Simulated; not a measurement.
# Tb2Si6Pd4Ba2Br2H2, PBE: a self-consistent calculation at fixed positions

Program: an electronic-structure code (development build), plane waves with its own PAW datasets. The cell is a stack of two films. It was generated, and needn't be a real material.

## Input

Lengths are in Å, energies in eV and positions fractional. Keys for the starting density, mixing and convergence are left out.

```yaml
crystal:
  lattice:
    - [5.078661, -0.003518, 0.021022]
    - [2.481956, 4.3474, 0.034728]
    - [0.066164, 0.088217, 15.888921]
  atoms:
    - { symbol: Tb, position: [0.75656, 0.52293, 0.171814] }
    - { symbol: Tb, position: [0.250434, 0.037828, 0.398064] }
    - { symbol: Si, position: [0.361275, 0.143995, 0.171] }
    - { symbol: Si, position: [0.864212, 0.657366, 0.395772] }
    - { symbol: Si, position: [0.123953, 0.928193, 0.168733] }
    - { symbol: Si, position: [0.635288, 0.426528, 0.396837] }
    - { symbol: Pd, position: [0.24485, 0.540609, 0.059148] }
    - { symbol: Pd, position: [0.745382, 0.044282, 0.284151] }
    - { symbol: Pd, position: [0.737287, 0.040882, 0.057526] }
    - { symbol: Pd, position: [0.240488, 0.539633, 0.282157] }
    - { symbol: Si, position: [0.870451, 0.156507, 0.518152] }
    - { symbol: Si, position: [0.865766, 0.168403, 0.781728] }
    - { symbol: Ba, position: [0.530483, 0.821267, 0.664998] }
    - { symbol: Ba, position: [0.535014, 0.8208, 0.924685] }
    - { symbol: Br, position: [0.217203, 0.483059, 0.545889] }
    - { symbol: Br, position: [0.209799, 0.485118, 0.805615] }
    - { symbol: H, position: [0.206397, 0.49179, 0.629582] }
    - { symbol: H, position: [0.19994, 0.494444, 0.893062] }
kpoints:
  mp_grid: { grid: [4, 4, 2], shift: [0.0, 0.5, 0.5] }
magnetization:
  spin_polarized: false
scf:
  occupations: { method: fermi_dirac }
  lower_state_search: "off"
hamiltonian:
  pseudopotentials: { kind: paw }
  xc: pbe
basis:
  ecutwfc: 420
```

## Result

- Free energy: -69079.0343 eV per cell, -3837.7241 eV per atom (its zero depends on the PAW datasets)
- Energy extrapolated to zero smearing: -69078.2016 eV per cell
- Valence electrons: 170
- k-points at the start of the run: 16
- Spin: not polarised

Electrons near each atom are the smooth valence density's integral over a sphere (radii in Å: Tb 1.40, Si 1.40, Pd 1.40, Ba 1.40, Br 1.40, H 0.66). The spheres may overlap, only waves up to 11 Å⁻¹ are summed, and the values aren't ionic charges.

| Atom | Electrons |
|---|---|
| Tb 1 | 17.10 |
| Tb 2 | 17.19 |
| Si 3 | 4.05 |
| Si 4 | 3.86 |
| Si 5 | 4.08 |
| Si 6 | 4.01 |
| Pd 7 | 17.47 |
| Pd 8 | 17.69 |
| Pd 9 | 17.51 |
| Pd 10 | 17.67 |
| Si 11 | 3.29 |
| Si 12 | 2.96 |
| Ba 13 | 7.38 |
| Ba 14 | 7.40 |
| Br 15 | 6.42 |
| Br 16 | 6.31 |
| H 17 | 0.84 |
| H 18 | 0.76 |

Long-wave Fourier components of the smooth valence density, as its integral over the cell times exp(-iG·r), in electrons:

| h k l | d, Å | Re | Im |
|---|---|---|---|
| 0 0 1 | 15.888 | 13.7 | -59.8 |
| 0 0 2 | 7.944 | -10.6 | -5.27 |
| 0 0 3 | 5.296 | 14.7 | -12.4 |
| 1 0 0 | 4.412 | -5.11 | -4.46 |
| 1 1 0 | 4.359 | -0.17 | 26.8 |
| 0 1 0 | 4.349 | -3.33 | 3.67 |
| 1 0 1 | 4.253 | 1.94 | 11.1 |
| 1 0 -1 | 4.250 | -10.0 | 20.7 |
| 1 1 1 | 4.218 | 19.0 | 13.8 |
| 0 1 1 | 4.207 | -16.0 | 7.85 |
| 1 1 -1 | 4.190 | -12.4 | 28.8 |
| 0 1 -1 | 4.183 | -6.87 | 4.88 |
| 0 0 4 | 3.972 | -0.91 | -22.5 |
| 1 0 2 | 3.860 | 17.2 | -8.56 |

This state isn't known to be the ground state.
